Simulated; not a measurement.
# Si2Al2La, PBEsol: a self-consistent calculation at fixed positions

Program: an electronic-structure code (development build), plane waves with its own PAW datasets. The cell is a known structure type with other elements put in, at an estimated volume. It was generated, and needn't be a real material.

## Input

Lengths are in Å, energies in eV and positions fractional. Keys for the starting density, mixing and convergence are left out.

```yaml
crystal:
  lattice:
    - [2.09788, 3.633634, 0.0]
    - [-2.09788, 3.633634, 0.0]
    - [0.0, 0.0, 6.84777]
  atoms:
    - { symbol: Si, position: [0.3333, 0.3334, 0.27192] }
    - { symbol: Si, position: [0.6667, 0.6666, 0.72808] }
    - { symbol: Al, position: [0.3333, 0.3334, 0.6387] }
    - { symbol: Al, position: [0.6667, 0.6666, 0.3613] }
    - { symbol: La, position: [0.0, 0.0, 0.0] }
kpoints:
  mp_grid: { grid: [5, 5, 3], shift: [0.0, 0.0, 0.5] }
magnetization:
  spin_polarized: false
scf:
  occupations: { method: fermi_dirac }
  lower_state_search: "off"
hamiltonian:
  pseudopotentials: { kind: paw }
  xc: pbesol
basis:
  ecutwfc: 420
```

## Result

- Free energy: -8455.5159 eV per cell, -1691.1032 eV per atom (its zero depends on the PAW datasets)
- Energy extrapolated to zero smearing: -8455.4881 eV per cell
- Valence electrons: 25
- k-points at the start of the run: 24
- Spin: not polarised

Electrons near each atom are the smooth valence density's integral over a sphere (radii in Å: Si 1.40, Al 1.40, La 1.40). The spheres may overlap, only waves up to 11 Å⁻¹ are summed, and the values aren't ionic charges.

| Atom | Electrons |
|---|---|
| Si 1 | 3.53 |
| Si 2 | 3.53 |
| Al 3 | 2.21 |
| Al 4 | 2.21 |
| La 5 | 8.27 |

Long-wave Fourier components of the smooth valence density, as its integral over the cell times exp(-iG·r), in electrons:

| h k l | d, Å | Re | Im |
|---|---|---|---|
| 0 0 1 | 6.848 | 5.09 | 0.00 |
| 0 1 0 | 3.634 | 2.64 | 0.00 |
| 1 1 0 | 3.634 | 2.64 | 0.00 |
| 1 0 0 | 3.634 | 2.64 | 0.00 |
| 0 0 2 | 3.424 | 1.64 | 0.00 |
| 0 1 1 | 3.210 | 3.59 | 0.00 |
| 0 1 -1 | 3.210 | 6.48 | 0.00 |
| 1 1 1 | 3.210 | 6.48 | 0.00 |
| 1 1 -1 | 3.210 | 3.59 | 0.00 |
| 1 0 1 | 3.210 | 3.59 | 0.00 |
| 1 0 -1 | 3.210 | 6.48 | 0.00 |
| 0 1 2 | 2.492 | 3.34 | 0.00 |
| 0 1 -2 | 2.492 | 3.21 | 0.00 |
| 1 1 2 | 2.492 | 3.21 | 0.00 |

This state isn't known to be the ground state.
